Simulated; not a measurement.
# Y2Ir4, a composed functional: a self-consistent calculation at fixed positions

Program: an electronic-structure code (development build), plane waves with its own PAW datasets. The cell is a known structure type with other elements put in, at an estimated volume. It was generated, and needn't be a real material.

## Input

Lengths are in Å, energies in eV and positions fractional. Keys for the starting density, mixing and convergence are left out.

```yaml
crystal:
  lattice:
    - [0.0, 3.775206, 3.775206]
    - [3.775206, 0.0, 3.775206]
    - [3.775206, 3.775206, 0.0]
  atoms:
    - { symbol: "Y", position: [0.0, 0.0, 0.0] }
    - { symbol: "Y", position: [0.25, 0.25, 0.25] }
    - { symbol: Ir, position: [0.625, 0.625, 0.625] }
    - { symbol: Ir, position: [0.125, 0.625, 0.625] }
    - { symbol: Ir, position: [0.625, 0.625, 0.125] }
    - { symbol: Ir, position: [0.625, 0.125, 0.625] }
kpoints:
  mp_grid: { grid: [4, 4, 4], shift: [0.0, 0.0, 0.0] }
magnetization:
  spin_polarized: false
scf:
  occupations: { method: gaussian, width: 0.0522 }
  lower_state_search: "off"
hamiltonian:
  pseudopotentials: { kind: paw }
  xc:
    exchange: { pbe: { weight: 1.0, kappa: 0.774, mu: 0.2514 } }
    correlation: pbesol
basis:
  ecutwfc: 420
```

## Result

- Free energy: -55743.8887 eV per cell, -9290.6481 eV per atom (its zero depends on the PAW datasets)
- Energy extrapolated to zero smearing: -55743.8839 eV per cell
- Valence electrons: 90
- k-points at the start of the run: 8
- Spin: not polarised

Electrons near each atom are the smooth valence density's integral over a sphere (radii in Å: Y 1.40, Ir 1.40). The spheres may overlap, only waves up to 11 Å⁻¹ are summed, and the values aren't ionic charges.

| Atom | Electrons |
|---|---|
| Y 1 | 8.97 |
| Y 2 | 8.97 |
| Ir 3 | 16.15 |
| Ir 4 | 16.15 |
| Ir 5 | 16.15 |
| Ir 6 | 16.15 |

Long-wave Fourier components of the smooth valence density, as its integral over the cell times exp(-iG·r), in electrons:

| h k l | d, Å | Re | Im |
|---|---|---|---|
| 0 1 0 | 4.359 | -11.1 | 11.1 |
| 1 0 0 | 4.359 | -11.1 | 11.1 |
| 0 0 1 | 4.359 | -11.1 | 11.1 |
| 1 1 1 | 4.359 | -11.1 | -11.1 |
| 0 1 -1 | 2.670 | 8.90 | 0.00 |
| 1 0 -1 | 2.670 | 8.90 | 0.00 |
| 1 2 1 | 2.670 | 8.90 | 0.00 |
| 1 -1 0 | 2.670 | 8.90 | 0.00 |
| 2 1 1 | 2.670 | 8.90 | 0.00 |
| 1 1 2 | 2.670 | 8.90 | 0.00 |
| 0 2 1 | 2.276 | 13.6 | 13.6 |
| 2 0 1 | 2.276 | 13.6 | 13.6 |
| 1 1 -1 | 2.276 | 13.6 | -13.6 |
| 1 2 0 | 2.276 | 13.6 | 13.6 |

This state isn't known to be the ground state.
